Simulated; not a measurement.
# K2Si2N2, a composed functional: a self-consistent calculation at fixed positions

Program: an electronic-structure code (development build), plane waves with its own PAW datasets. The cell is a known structure type with other elements put in, then strained and with its atoms displaced. It was generated, and needn't be a real material.

## Input

Lengths are in Å, energies in eV and positions fractional. Keys for the starting density, mixing and convergence are left out.

```yaml
crystal:
  lattice:
    - [4.244659, -0.004352, 0.034711]
    - [2.129507, -7.090089, 0.022624]
    - [-0.032196, 0.002963, -3.925488]
  atoms:
    - { symbol: K, position: [0.132282, 0.717881, 0.749175] }
    - { symbol: K, position: [0.883398, 0.256255, 0.249867] }
    - { symbol: Si, position: [0.463262, 0.077268, 0.758479] }
    - { symbol: Si, position: [0.539538, 0.919114, 0.251699] }
    - { symbol: "N", position: [0.32879, 0.327643, 0.767029] }
    - { symbol: "N", position: [0.658209, 0.669566, 0.262973] }
kpoints:
  mp_grid: { grid: [3, 2, 3], shift: [0, 0, 0] }
magnetization:
  spin_polarized: false
scf:
  occupations: { method: cold, width: 0.1106 }
hamiltonian:
  pseudopotentials: { kind: paw }
  xc: { exchange: pbe, correlation: pbe, exx: { coeff: 0.136 } }
basis:
  ecutwfc: 420
```

## Result

The hybrid ran on the mesh above. Its free energy and density were then corrected to a 5×3×5 mesh, by adding the change that a PBE run showed between the two meshes.

- Free energy: -5114.1073 eV per cell, -852.3512 eV per atom (its zero depends on the PAW datasets)
- Valence electrons: 36
- k-points at the start of the run: 10
- Spin: not polarised

Electrons near each atom are the smooth valence density's integral over a sphere (radii in Å: K 1.40, Si 1.40, N 1.02). The spheres may overlap, only waves up to 11 Å⁻¹ are summed, and the values aren't ionic charges.

| Atom | Electrons |
|---|---|
| K 1 | 7.91 |
| K 2 | 7.92 |
| Si 3 | 4.00 |
| Si 4 | 4.01 |
| N 5 | 4.63 |
| N 6 | 4.63 |

Long-wave Fourier components of the smooth valence density, as its integral over the cell times exp(-iG·r), in electrons:

| h k l | d, Å | Re | Im |
|---|---|---|---|
| 0 1 0 | 7.088 | -1.05 | -0.13 |
| 1 1 0 | 4.068 | -0.35 | 0.03 |
| 1 0 0 | 4.064 | 0.84 | -0.59 |
| 0 0 1 | 3.925 | 0.16 | -0.01 |
| 0 2 0 | 3.544 | -13.6 | -1.86 |
| 0 1 -1 | 3.436 | 3.25 | 0.13 |
| 0 1 1 | 3.432 | -3.21 | -1.54 |
| 1 2 0 | 3.161 | -3.61 | -0.62 |
| 1 -1 0 | 3.154 | -2.83 | 1.34 |
| 1 1 -1 | 2.848 | 13.5 | 1.03 |
| 1 0 -1 | 2.845 | -12.8 | -0.42 |
| 1 1 1 | 2.802 | -13.5 | 0.00 |
| 1 0 1 | 2.802 | 12.5 | -0.60 |
| 0 2 -1 | 2.632 | 1.72 | 0.15 |

This state isn't known to be the ground state.
